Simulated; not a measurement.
# S7Sc4Mn2, r2SCAN: a self-consistent calculation at fixed positions

Program: an electronic-structure code (development build), plane waves with its own PAW datasets. The cell is a crystal's, with a point defect. It was generated, and needn't be a real material.

## Input

Lengths are in Å, energies in eV and positions fractional. Keys for the starting density, mixing and convergence are left out.

```yaml
crystal:
  lattice:
    - [0.031005, 5.363902, 5.249161]
    - [5.36835, -0.04028, 5.320446]
    - [5.285082, 5.351919, 0.042988]
  atoms:
    - { symbol: S, position: [0.267014, 0.221436, 0.267688] }
    - { symbol: S, position: [0.292084, 0.249984, 0.6992] }
    - { symbol: S, position: [0.764743, 0.294204, 0.742294] }
    - { symbol: S, position: [0.745246, 0.257451, 0.261417] }
    - { symbol: S, position: [0.709094, 0.751293, 0.743969] }
    - { symbol: S, position: [0.258919, 0.723487, 0.284217] }
    - { symbol: S, position: [0.725368, 0.747482, 0.269817] }
    - { symbol: Sc, position: [0.496051, 0.530055, 0.483254] }
    - { symbol: Sc, position: [0.995507, 0.487632, 0.514731] }
    - { symbol: Sc, position: [0.456122, 0.479428, 0.015401] }
    - { symbol: Sc, position: [0.506911, 0.977137, 0.48031] }
    - { symbol: Mn, position: [0.143437, 0.140867, 0.110267] }
    - { symbol: Mn, position: [0.864711, 0.891317, 0.880677] }
kpoints:
  mp_grid: { grid: [3, 3, 3], shift: [0.0, 0.0, 0.5] }
magnetization:
  spin_polarized: false
scf:
  occupations: { method: fermi_dirac }
  lower_state_search: "off"
hamiltonian:
  pseudopotentials: { kind: paw }
  xc: r2scan
total_charge: 1
basis:
  ecutwfc: 500
```

## Result

- Free energy: -22729.8582 eV per cell, -1748.4506 eV per atom (its zero depends on the PAW datasets)
- Energy extrapolated to zero smearing: -22729.7314 eV per cell
- Valence electrons: 115
- k-points at the start of the run: 14
- Spin: not polarised

Electrons near each atom are the smooth valence density's integral over a sphere (radii in Å: S 1.32, Sc 1.40, Mn 1.40). The spheres may overlap, only waves up to 11 Å⁻¹ are summed, and the values aren't ionic charges.

| Atom | Electrons |
|---|---|
| S 1 | 5.56 |
| S 2 | 5.36 |
| S 3 | 5.49 |
| S 4 | 5.26 |
| S 5 | 5.31 |
| S 6 | 5.39 |
| S 7 | 5.54 |
| Sc 8 | 9.61 |
| Sc 9 | 9.59 |
| Sc 10 | 9.40 |
| Sc 11 | 9.59 |
| Mn 12 | 14.11 |
| Mn 13 | 13.88 |

Long-wave Fourier components of the smooth valence density, as its integral over the cell times exp(-iG·r), in electrons:

| h k l | d, Å | Re | Im |
|---|---|---|---|
| 0 1 0 | 6.215 | -0.87 | -5.62 |
| 1 1 1 | 6.153 | 0.64 | 2.15 |
| 1 0 0 | 6.103 | -4.70 | 2.67 |
| 0 0 1 | 6.085 | -2.76 | -6.63 |
| 1 0 1 | 5.378 | -4.96 | 2.24 |
| 0 1 1 | 5.310 | 6.44 | -3.83 |
| 1 1 0 | 5.262 | -7.74 | -1.86 |
| 1 -1 0 | 3.797 | 26.3 | 5.48 |
| 1 2 1 | 3.779 | -19.7 | 1.45 |
| 0 1 -1 | 3.771 | 19.5 | -4.28 |
| 1 1 2 | 3.760 | -19.2 | 6.07 |
| 2 1 1 | 3.752 | -25.2 | 0.81 |
| 1 0 -1 | 3.698 | 27.2 | -5.14 |
| 1 -1 1 | 3.253 | 28.2 | 1.09 |

This state isn't known to be the ground state.
